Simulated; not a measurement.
# F4Al2Li2, PBE: a self-consistent calculation at fixed positions

Program: an electronic-structure code (development build), plane waves with its own PAW datasets. The cell is a known structure type with other elements put in, at an estimated volume. It was generated, and needn't be a real material.

## Input

Lengths are in Å, energies in eV and positions fractional. Keys for the starting density, mixing and convergence are left out.

```yaml
crystal:
  lattice:
    - [0.0, 5.115076, 0.0]
    - [5.115076, 0.0, 0.0]
    - [2.557538, 2.557538, -4.707187]
  atoms:
    - { symbol: F, position: [0.375, 0.35577, 0.75] }
    - { symbol: F, position: [0.64423, 0.125, 0.25] }
    - { symbol: F, position: [0.875, 0.89423, 0.75] }
    - { symbol: F, position: [0.10577, 0.625, 0.25] }
    - { symbol: Al, position: [0.0, 0.0, 0.0] }
    - { symbol: Al, position: [0.75, 0.25, 0.5] }
    - { symbol: Li, position: [0.5, 0.5, 0.0] }
    - { symbol: Li, position: [0.25, 0.75, 0.5] }
kpoints:
  mp_grid: { grid: [4, 4, 4], shift: [0.0, 0.0, 0.5] }
magnetization:
  spin_polarized: false
scf:
  occupations: { method: gaussian, width: 0.0379 }
  lower_state_search: "off"
hamiltonian:
  pseudopotentials: { kind: paw }
  xc: pbe
basis:
  ecutwfc: 420
```

## Result

- Free energy: -4721.2704 eV per cell, -590.1588 eV per atom (its zero depends on the PAW datasets)
- Energy extrapolated to zero smearing: -4721.2703 eV per cell
- Valence electrons: 40
- k-points at the start of the run: 11
- Spin: not polarised

Electrons near each atom are the smooth valence density's integral over a sphere (radii in Å: F 0.96, Al 1.40, Li 1.40). The spheres may overlap, only waves up to 11 Å⁻¹ are summed, and the values aren't ionic charges.

| Atom | Electrons |
|---|---|
| F 1 | 6.70 |
| F 2 | 6.70 |
| F 3 | 6.70 |
| F 4 | 6.70 |
| Al 5 | 2.00 |
| Al 6 | 2.00 |
| Li 7 | 2.56 |
| Li 8 | 2.56 |

Long-wave Fourier components of the smooth valence density, as its integral over the cell times exp(-iG·r), in electrons:

| h k l | d, Å | Re | Im |
|---|---|---|---|
| 0 1 0 | 4.495 | 0.22 | -0.22 |
| 0 1 1 | 4.495 | 0.22 | 0.22 |
| 1 0 0 | 4.495 | 0.22 | 0.22 |
| 1 0 1 | 4.495 | 0.22 | -0.22 |
| 1 1 0 | 2.868 | 4.23 | 21.2 |
| 1 1 2 | 2.868 | 4.23 | -21.2 |
| 1 -1 1 | 2.868 | 4.23 | 21.2 |
| 1 -1 -1 | 2.868 | 4.23 | -21.2 |
| 0 1 2 | 2.675 | -2.39 | 2.39 |
| 0 1 -1 | 2.675 | -2.39 | -2.39 |
| 1 0 2 | 2.675 | -2.39 | -2.39 |
| 1 0 -1 | 2.675 | -2.39 | 2.39 |
| 0 2 1 | 2.558 | -15.8 | 0.00 |
| 2 0 1 | 2.558 | -15.8 | 0.00 |

This state isn't known to be the ground state.
